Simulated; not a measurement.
# Cm2O4, r2SCAN +U: a self-consistent calculation at fixed positions

Program: an electronic-structure code (development build), plane waves with its own PAW datasets. The cell matches entry 9009009 of the Crystallography Open Database, at 1.027 times its volume per atom.

## Input

Lengths are in Å, energies in eV and positions fractional. Keys for the starting density, mixing and convergence are left out.

```yaml
crystal:
  lattice:
    - [2.710134, 2.710134, 5.420268]
    - [-2.710134, 2.710134, 0.0]
    - [2.710134, 2.710134, 0.0]
  atoms:
    - { symbol: Cm, position: [0.0, 0.0, 0.0], spin: 7.0 }
    - { symbol: Cm, position: [0.5, 0.5, 0.0], spin: 7.0 }
    - { symbol: O, position: [0.25, 0.0, 0.25] }
    - { symbol: O, position: [0.75, 0.5, 0.25] }
    - { symbol: O, position: [0.25, 0.5, 0.75] }
    - { symbol: O, position: [0.75, 0.0, 0.75] }
kpoints:
  mp_grid: { grid: [4, 5, 6], shift: [0.5, 0.0, 0.0] }
magnetization:
  spin_polarized: true
scf:
  occupations: { method: fermi_dirac, width: 0.1076 }
hamiltonian:
  pseudopotentials: { kind: paw }
  xc: r2scan
  hubbard: { projectors: atomic, sites: [{ species: Cm, l: f, u_eff: 2.03 }] }
basis:
  ecutwfc: 500
```

## Result

- Free energy: -34679.6925 eV per cell, -5779.9488 eV per atom (its zero depends on the PAW datasets)
- Energy extrapolated to zero smearing: -34679.6276 eV per cell
- Valence electrons: 60
- k-points at the start of the run: 36
- Spin: collinear
- Total spin moment of the cell: about 12.0 μB

Electrons near each atom are the smooth valence density's integral over a sphere (radii in Å: Cm 1.40, O 0.95). The spheres may overlap, only waves up to 11 Å⁻¹ are summed, and the values aren't ionic charges. The spin moments are the program's own, from other spheres that don't overlap.

| Atom | Electrons | Spin moment, μB |
|---|---|---|
| Cm 1 | 15.40 | 6.12 |
| Cm 2 | 15.40 | 6.12 |
| O 3 | 5.70 | -0.30 |
| O 4 | 5.70 | -0.30 |
| O 5 | 5.70 | -0.30 |
| O 6 | 5.70 | -0.30 |

Long-wave Fourier components of the smooth valence density, as its integral over the cell times exp(-iG·r), in electrons:

| h k l | d, Å | Re | Im |
|---|---|---|---|
| 0 0 1 | 3.129 | 19.9 | 0.00 |
| 1 1 0 | 3.129 | 19.9 | 0.00 |
| 1 -1 0 | 3.129 | 19.9 | 0.00 |
| 2 0 1 | 3.129 | 19.9 | 0.00 |
| 1 1 1 | 2.710 | 0.14 | 0.00 |
| 1 -1 1 | 2.710 | 0.14 | 0.00 |
| 2 0 0 | 2.710 | 0.14 | 0.00 |
| 3 1 1 | 1.916 | 21.4 | 0.00 |
| 3 -1 1 | 1.916 | 21.4 | 0.00 |
| 0 2 0 | 1.916 | 21.4 | 0.00 |
| 1 1 -1 | 1.916 | 21.4 | 0.00 |
| 1 -1 -1 | 1.916 | 21.4 | 0.00 |
| 2 0 2 | 1.916 | 21.4 | 0.00 |
| 0 2 1 | 1.634 | 6.89 | 0.00 |

This state isn't known to be the ground state. An open f shell has many self-consistent states, and a run often ends in a higher one.
